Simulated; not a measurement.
# N2HfSr, PBEsol: a self-consistent calculation at fixed positions

Program: an electronic-structure code (development build), plane waves with its own PAW datasets. The cell is a known structure type with other elements put in, at an estimated volume. It was generated, and needn't be a real material.

## Input

Lengths are in Å, energies in eV and positions fractional. Keys for the starting density, mixing and convergence are left out.

```yaml
crystal:
  lattice:
    - [1.741219, 3.015879, 0.0]
    - [-1.741219, 3.015879, 0.0]
    - [-1.741219, 1.00529, 5.755666]
  atoms:
    - { symbol: "N", position: [0.2361, 0.5278, 0.7083] }
    - { symbol: "N", position: [0.7639, 0.4722, 0.2917] }
    - { symbol: Hf, position: [0.5, 0.0, 0.5] }
    - { symbol: Sr, position: [0.0, 0.0, 0.0] }
kpoints:
  mp_grid: { grid: [6, 6, 3], shift: [0.0, 0.0, 0.0] }
magnetization:
  spin_polarized: false
scf:
  occupations: { method: fermi_dirac }
  lower_state_search: "off"
hamiltonian:
  pseudopotentials: { kind: paw }
  xc: pbesol
basis:
  ecutwfc: 420
```

## Result

- Free energy: -19852.7882 eV per cell, -4963.1971 eV per atom (its zero depends on the PAW datasets)
- Energy extrapolated to zero smearing: -19852.7865 eV per cell
- Valence electrons: 46
- k-points at the start of the run: 34
- Spin: not polarised

Electrons near each atom are the smooth valence density's integral over a sphere (radii in Å: N 1.02, Hf 1.40, Sr 1.40). The spheres may overlap, only waves up to 11 Å⁻¹ are summed, and the values aren't ionic charges.

| Atom | Electrons |
|---|---|
| N 1 | 4.79 |
| N 2 | 4.79 |
| Hf 3 | 23.92 |
| Sr 4 | 8.24 |

Long-wave Fourier components of the smooth valence density, as its integral over the cell times exp(-iG·r), in electrons:

| h k l | d, Å | Re | Im |
|---|---|---|---|
| 0 0 1 | 5.756 | -17.4 | 0.00 |
| 0 1 1 | 2.971 | -11.9 | 0.00 |
| 1 0 0 | 2.971 | -11.9 | 0.00 |
| 1 1 0 | 2.971 | -11.9 | 0.00 |
| 0 0 2 | 2.878 | 15.4 | 0.00 |
| 0 1 0 | 2.847 | 14.5 | 0.00 |
| 1 1 1 | 2.847 | 14.5 | 0.00 |
| 1 0 -1 | 2.847 | 14.5 | 0.00 |
| 0 1 2 | 2.472 | 24.0 | 0.00 |
| 1 0 1 | 2.472 | 24.0 | 0.00 |
| 1 1 -1 | 2.472 | 24.0 | 0.00 |
| 0 1 -1 | 2.272 | -8.76 | 0.00 |
| 1 0 -2 | 2.272 | -8.76 | 0.00 |
| 1 1 2 | 2.272 | -8.76 | 0.00 |

This state isn't known to be the ground state.
